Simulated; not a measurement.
# F12I2P2, r2SCAN: a self-consistent calculation at fixed positions

Program: an electronic-structure code (development build), plane waves with its own PAW datasets. The cell is a known structure type with other elements put in, then strained and with its atoms displaced. It was generated, and needn't be a real material.

## Input

Lengths are in Å, energies in eV and positions fractional. Keys for the starting density, mixing and convergence are left out.

```yaml
crystal:
  lattice:
    - [7.693208, 0.208024, -0.14853]
    - [0.208024, 7.952316, -0.102914]
    - [-0.091107, -0.063127, 4.975929]
  atoms:
    - { symbol: F, position: [0.177567, 0.666537, 0.158806] }
    - { symbol: F, position: [0.664952, 0.817724, 0.859613] }
    - { symbol: F, position: [0.815407, 0.324214, 0.202796] }
    - { symbol: F, position: [0.313803, 0.196965, 0.835461] }
    - { symbol: I, position: [0.985309, 0.520028, 0.151653] }
    - { symbol: I, position: [0.515443, 0.994311, 0.877048] }
    - { symbol: P, position: [0.019444, 0.996087, 0.51959] }
    - { symbol: P, position: [0.514065, 0.480935, 0.471365] }
    - { symbol: F, position: [0.340241, 0.58756, 0.732108] }
    - { symbol: F, position: [0.581505, 0.669312, 0.258649] }
    - { symbol: F, position: [0.643245, 0.444877, 0.701043] }
    - { symbol: F, position: [0.408888, 0.350282, 0.300815] }
    - { symbol: F, position: [0.858235, 0.923525, 0.326834] }
    - { symbol: F, position: [0.086122, 0.857851, 0.708112] }
    - { symbol: F, position: [0.169346, 0.061716, 0.313479] }
    - { symbol: F, position: [0.91162, 0.139399, 0.702905] }
kpoints:
  mp_grid: { grid: [3, 3, 4], shift: [0.5, 0.0, 0.0] }
magnetization:
  spin_polarized: false
scf:
  occupations: { method: gaussian, width: 0.0429 }
  lower_state_search: "off"
hamiltonian:
  pseudopotentials: { kind: paw }
  xc: r2scan
basis:
  ecutwfc: 500
```

## Result

- Free energy: -26281.5037 eV per cell, -1642.5940 eV per atom (its zero depends on the PAW datasets)
- Energy extrapolated to zero smearing: -26281.4958 eV per cell
- Valence electrons: 128
- k-points at the start of the run: 19
- Spin: not polarised

Electrons near each atom are the smooth valence density's integral over a sphere (radii in Å: F 0.96, I 1.40, P 1.39). The spheres may overlap, only waves up to 11 Å⁻¹ are summed, and the values aren't ionic charges.

| Atom | Electrons |
|---|---|
| F 1 | 6.74 |
| F 2 | 6.85 |
| F 3 | 6.67 |
| F 4 | 6.66 |
| I 5 | 15.13 |
| I 6 | 15.44 |
| P 7 | 7.99 |
| P 8 | 7.07 |
| F 9 | 6.57 |
| F 10 | 6.57 |
| F 11 | 6.82 |
| F 12 | 6.77 |
| F 13 | 6.71 |
| F 14 | 6.80 |
| F 15 | 6.66 |
| F 16 | 6.70 |

Long-wave Fourier components of the smooth valence density, as its integral over the cell times exp(-iG·r), in electrons:

| h k l | d, Å | Re | Im |
|---|---|---|---|
| 0 1 0 | 7.942 | -0.14 | 4.00 |
| 1 0 0 | 7.681 | -0.99 | 1.05 |
| 1 1 0 | 5.672 | -1.36 | 0.69 |
| 1 -1 0 | 5.382 | 0.37 | -1.03 |
| 0 0 1 | 4.972 | 10.8 | -2.10 |
| 0 1 -1 | 4.261 | -1.91 | -17.4 |
| 1 0 -1 | 4.245 | -6.79 | 20.7 |
| 0 1 1 | 4.169 | -0.61 | 26.0 |
| 1 0 1 | 4.106 | -3.38 | -19.5 |
| 0 2 0 | 3.971 | 20.4 | -1.67 |
| 2 0 0 | 3.841 | 15.3 | -1.24 |
| 1 1 -1 | 3.824 | -28.8 | -3.07 |
| 1 -1 -1 | 3.669 | -22.2 | 0.61 |
| 1 1 1 | 3.659 | -29.5 | 4.44 |

This state isn't known to be the ground state.
